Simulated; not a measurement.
# Pb4Mg4Ba2, PBE: a self-consistent calculation at fixed positions

Program: an electronic-structure code (development build), plane waves with its own PAW datasets. The cell is strained, with displaced atoms. It was generated, and needn't be a real material.

## Input

Lengths are in Å, energies in eV and positions fractional. Keys for the starting density, mixing and convergence are left out.

```yaml
crystal:
  lattice:
    - [5.038181, -0.032094, 0.023288]
    - [-0.032094, 5.108045, 0.01061]
    - [0.056405, 0.025697, 12.218805]
  atoms:
    - { symbol: Pb, position: [0.004602, 0.445344, 0.864781] }
    - { symbol: Pb, position: [0.490573, 0.000469, 0.133612] }
    - { symbol: Mg, position: [0.006744, 0.959304, 0.001954] }
    - { symbol: Mg, position: [0.552424, 0.49538, 0.988835] }
    - { symbol: Mg, position: [0.056445, 0.483223, 0.637028] }
    - { symbol: Mg, position: [0.488153, 0.007858, 0.38474] }
    - { symbol: Ba, position: [0.976465, 0.542665, 0.269214] }
    - { symbol: Ba, position: [0.46115, 0.069264, 0.735134] }
    - { symbol: Pb, position: [0.909574, 0.977841, 0.49331] }
    - { symbol: Pb, position: [0.561789, 0.51112, 0.481771] }
kpoints:
  mp_grid: { grid: [4, 4, 2], shift: [0.5, 0.0, 0.5] }
magnetization:
  spin_polarized: false
scf:
  occupations: { method: fermi_dirac, width: 0.0221 }
  lower_state_search: "off"
hamiltonian:
  pseudopotentials: { kind: paw }
  xc: pbe
basis:
  ecutwfc: 420
```

## Result

- Free energy: -67221.9890 eV per cell, -6722.1989 eV per atom (its zero depends on the PAW datasets)
- Energy extrapolated to zero smearing: -67221.9853 eV per cell
- Valence electrons: 116
- k-points at the start of the run: 16
- Spin: not polarised

Electrons near each atom are the smooth valence density's integral over a sphere (radii in Å: Pb 1.40, Mg 1.40, Ba 1.40). The spheres may overlap, only waves up to 11 Å⁻¹ are summed, and the values aren't ionic charges.

| Atom | Electrons |
|---|---|
| Pb 1 | 12.21 |
| Pb 2 | 12.12 |
| Mg 3 | 8.83 |
| Mg 4 | 8.85 |
| Mg 5 | 8.89 |
| Mg 6 | 9.07 |
| Ba 7 | 7.36 |
| Ba 8 | 7.37 |
| Pb 9 | 12.21 |
| Pb 10 | 12.20 |

Long-wave Fourier components of the smooth valence density, as its integral over the cell times exp(-iG·r), in electrons:

| h k l | d, Å | Re | Im |
|---|---|---|---|
| 0 0 1 | 12.218 | -5.05 | -0.49 |
| 0 0 2 | 6.109 | 23.5 | 5.08 |
| 0 1 0 | 5.108 | -0.04 | -1.90 |
| 1 0 0 | 5.038 | -0.83 | 7.27 |
| 0 1 1 | 4.720 | 7.09 | -17.8 |
| 0 1 -1 | 4.705 | -7.85 | 14.2 |
| 1 0 1 | 4.673 | 6.59 | 10.1 |
| 1 0 -1 | 4.642 | -2.22 | -21.2 |
| 0 0 3 | 4.073 | -4.41 | -5.86 |
| 0 1 2 | 3.927 | 4.29 | -2.55 |
| 0 1 -2 | 3.910 | 0.67 | 12.5 |
| 1 0 2 | 3.905 | -6.85 | 14.9 |
| 1 0 -2 | 3.869 | 2.02 | 8.29 |
| 1 -1 0 | 3.610 | -8.16 | -3.49 |

This state isn't known to be the ground state.
